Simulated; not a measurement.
# Ca3Sn2F8, a composed functional: a self-consistent calculation at fixed positions

Program: an electronic-structure code (development build), plane waves with its own PAW datasets. The cell is a known structure type with other elements put in, at an estimated volume. It was generated, and needn't be a real material.

## Input

Lengths are in Å, energies in eV and positions fractional. Keys for the starting density, mixing and convergence are left out.

```yaml
crystal:
  lattice:
    - [5.675218, 0.0, 0.0]
    - [-2.837609, 4.914885, 0.0]
    - [-2.837609, 1.638295, 6.731771]
  atoms:
    - { symbol: Ca, position: [0.0, 0.0, 0.0] }
    - { symbol: Ca, position: [0.20359, 0.79641, 0.61077] }
    - { symbol: Ca, position: [0.79641, 0.20359, 0.38923] }
    - { symbol: Sn, position: [0.40508, 0.59492, 0.21524] }
    - { symbol: Sn, position: [0.59492, 0.40508, 0.78476] }
    - { symbol: F, position: [0.32372, 0.67628, 0.97116] }
    - { symbol: F, position: [0.67628, 0.32372, 0.02884] }
    - { symbol: F, position: [0.27321, 0.24792, 0.2985] }
    - { symbol: F, position: [0.75208, 0.72679, 0.2985] }
    - { symbol: F, position: [0.27321, 0.72679, 0.2985] }
    - { symbol: F, position: [0.24792, 0.27321, 0.7015] }
    - { symbol: F, position: [0.72679, 0.75208, 0.7015] }
    - { symbol: F, position: [0.72679, 0.27321, 0.7015] }
kpoints:
  mp_grid: { grid: [4, 4, 3], shift: [0.5, 0.5, 0.0] }
magnetization:
  spin_polarized: false
scf:
  occupations: { method: fermi_dirac, width: 0.0297 }
  lower_state_search: "off"
hamiltonian:
  pseudopotentials: { kind: paw }
  xc: { exchange: r2scan, correlation: pbesol }
basis:
  ecutwfc: 500
```

## Result

- Free energy: -24047.0392 eV per cell, -1849.7722 eV per atom (its zero depends on the PAW datasets)
- Energy extrapolated to zero smearing: -24047.0286 eV per cell
- Valence electrons: 114
- k-points at the start of the run: 16
- Spin: not polarised

Electrons near each atom are the smooth valence density's integral over a sphere (radii in Å: Ca 1.40, Sn 1.40, F 0.96). The spheres may overlap, only waves up to 11 Å⁻¹ are summed, and the values aren't ionic charges.

| Atom | Electrons |
|---|---|
| Ca 1 | 8.42 |
| Ca 2 | 8.48 |
| Ca 3 | 8.48 |
| Sn 4 | 16.17 |
| Sn 5 | 16.17 |
| F 6 | 7.02 |
| F 7 | 7.02 |
| F 8 | 6.99 |
| F 9 | 6.99 |
| F 10 | 6.99 |
| F 11 | 6.99 |
| F 12 | 6.99 |
| F 13 | 6.99 |

Long-wave Fourier components of the smooth valence density, as its integral over the cell times exp(-iG·r), in electrons:

| h k l | d, Å | Re | Im |
|---|---|---|---|
| 0 0 1 | 6.732 | 1.88 | 0.00 |
| 0 1 0 | 4.776 | -15.4 | 0.00 |
| 1 0 0 | 4.776 | -15.4 | 0.00 |
| 1 -1 -1 | 4.776 | -15.4 | 0.00 |
| 0 1 1 | 4.419 | 7.96 | 0.00 |
| 1 0 -1 | 4.419 | 7.96 | 0.00 |
| 1 -1 0 | 4.419 | 7.94 | 0.00 |
| 0 1 -1 | 3.522 | -15.1 | 0.00 |
| 1 0 1 | 3.522 | -15.1 | 0.00 |
| 1 -1 -2 | 3.522 | -15.2 | 0.00 |
| 0 0 2 | 3.366 | -25.1 | 0.00 |
| 0 1 2 | 3.120 | 21.9 | 0.00 |
| 1 0 -2 | 3.120 | 21.9 | 0.00 |
| 1 -1 1 | 3.120 | 21.9 | 0.00 |

This state isn't known to be the ground state.
